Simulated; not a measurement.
# S2CuSc, BLYP +U with spin-orbit coupling: a self-consistent calculation at fixed positions

Program: an electronic-structure code (development build), plane waves with its own PAW datasets. The cell is strained, with displaced atoms. It was generated, and needn't be a real material.

## Input

Lengths are in Å, energies in eV and positions fractional. Keys for the starting density, mixing and convergence are left out.

```yaml
crystal:
  lattice:
    - [1.80229, 3.129717, 0.003769]
    - [-1.807058, 3.13247, -0.009529]
    - [0.021721, -0.005432, 5.922438]
  atoms:
    - { symbol: S, position: [0.304887, 0.374044, 0.746984] }
    - { symbol: S, position: [0.664114, 0.67776, 0.270917] }
    - { symbol: Cu, position: [0.324551, 0.35676, 0.405606], spin: 1, spin_axis: [0.00367, -0.00092, 0.99999] }
    - { symbol: Sc, position: [0.974501, 0.008856, 0.994572] }
kpoints:
  mp_grid: { grid: [6, 6, 3], shift: [0.0, 0.0, 0.5] }
magnetization:
  noncollinear: true
  spin_orbit: true
scf:
  occupations: { method: fermi_dirac, width: 0.0817 }
hamiltonian:
  pseudopotentials: { kind: paw_fr }
  xc: blyp
  hubbard:
    projectors: all-electron-ortho-atomic
    sites: [{ species: Cu, l: d, u: 6.89, j: 0.91 }]
basis:
  ecutwfc: 420
```

## Result

- Free energy: -10593.6073 eV per cell, -2648.4018 eV per atom (its zero depends on the PAW datasets)
- Energy extrapolated to zero smearing: -10593.6072 eV per cell
- Valence electrons: 42
- k-points at the start of the run: 108
- Spin: spinor wavefunctions, with every site's spin moment under 0.01 μB

Electrons near each atom are the smooth valence density's integral over a sphere (radii in Å: S 1.32, Cu 1.40, Sc 1.40). The spheres may overlap, only waves up to 11 Å⁻¹ are summed, and the values aren't ionic charges.

| Atom | Electrons |
|---|---|
| S 1 | 5.69 |
| S 2 | 5.68 |
| Cu 3 | 19.33 |
| Sc 4 | 9.65 |

Eigenvalues of the Hubbard occupation matrices (spin and orbital together):

- Cu 3 3d: 0.97 0.97 0.98 0.98 0.98 0.98 0.99 0.99 0.99 0.99

Long-wave Fourier components of the smooth valence density, as the integral over the cell of the density times exp(-iG·r), in electrons:

| h k l | d, Å | Re | Im |
|---|---|---|---|
| 0 0 1 | 5.922 | -6.14 | -9.39 |
| 1 1 0 | 3.131 | -2.55 | 14.4 |
| 0 1 0 | 3.129 | -6.04 | -11.5 |
| 1 0 0 | 3.125 | -2.73 | -12.5 |
| 0 0 2 | 2.961 | 6.49 | 14.5 |
| 0 1 -1 | 2.775 | 15.7 | 4.12 |
| 1 1 -1 | 2.770 | 7.78 | -13.5 |
| 1 0 1 | 2.770 | 8.33 | 15.3 |
| 1 1 1 | 2.766 | 14.0 | -5.99 |
| 0 1 1 | 2.758 | 10.7 | 13.0 |
| 1 0 -1 | 2.758 | 14.1 | 6.97 |
| 0 1 -2 | 2.159 | -5.61 | 2.79 |
| 1 0 2 | 2.155 | 13.2 | -8.09 |
| 1 1 -2 | 2.153 | 13.7 | 8.98 |

This state isn't known to be the ground state.
